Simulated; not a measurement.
# SnCl3, r2SCAN50: a self-consistent calculation at fixed positions

Program: an electronic-structure code (development build), plane waves with its own PAW datasets. The system is an isolated atom, molecule or cluster in a periodic box.

## Input

Lengths are in Å, energies in eV and positions fractional. Keys for the starting density, mixing and convergence are left out.

```yaml
crystal:
  lattice:
    - [14.939215, 0.0, 0.0]
    - [0.0, 14.858925, 0.0]
    - [0.0, 0.0, 12.353227]
  atoms:
    - { symbol: Sn, position: [0.503146637, 0.4728412, 0.447476289] }
    - { symbol: Cl, position: [0.370017861, 0.421789018, 0.552523711] }
    - { symbol: Cl, position: [0.629982139, 0.372017236, 0.501587953] }
    - { symbol: Cl, position: [0.542037399, 0.627982764, 0.511974606] }
kpoints:
  mp_grid: { grid: [1, 1, 1], shift: [0, 0, 0] }
magnetization:
  spin_polarized: false
scf:
  occupations: { method: fermi_dirac }
hamiltonian:
  pseudopotentials: { kind: paw }
  xc: r2scan50
total_charge: 1
basis:
  ecutwfc: 500
```

## Result

- Free energy: -9281.5230 eV per cell, -2320.3808 eV per atom (its zero depends on the PAW datasets)
- Valence electrons: 34
- k-points at the start of the run: 1
- Spin: not polarised

Electrons near each atom are the smooth valence density's integral over a sphere (radii in Å: Sn 1.40, Cl 1.28). The spheres may overlap, only waves up to 11 Å⁻¹ are summed, and the values aren't ionic charges.

| Atom | Electrons |
|---|---|
| Sn 1 | 11.76 |
| Cl 2 | 6.02 |
| Cl 3 | 6.01 |
| Cl 4 | 6.01 |

Long-wave Fourier components of the smooth valence density, as its integral over the cell times exp(-iG·r), in electrons:

| h k l | d, Å | Re | Im |
|---|---|---|---|
| 1 0 0 | 14.939 | -28.6 | 2.04 |
| 0 1 0 | 14.859 | -28.0 | -5.35 |
| 0 0 1 | 12.353 | -31.7 | -1.28 |
| 1 1 0 | 10.535 | 23.8 | 2.36 |
| 1 -1 0 | 10.535 | 23.8 | -3.53 |
| 1 0 1 | 9.520 | 28.1 | -0.26 |
| 1 0 -1 | 9.520 | 25.2 | -4.07 |
| 0 1 1 | 9.499 | 26.1 | 6.48 |
| 0 1 -1 | 9.499 | 26.0 | 3.32 |
| 1 1 1 | 8.016 | -23.3 | -4.78 |
| 1 1 -1 | 8.016 | -21.3 | 0.96 |
| 1 -1 1 | 8.016 | -23.6 | 2.05 |
| 1 -1 -1 | 8.016 | -20.5 | 4.75 |
| 2 0 0 | 7.470 | 16.5 | -3.62 |

This state isn't known to be the ground state.
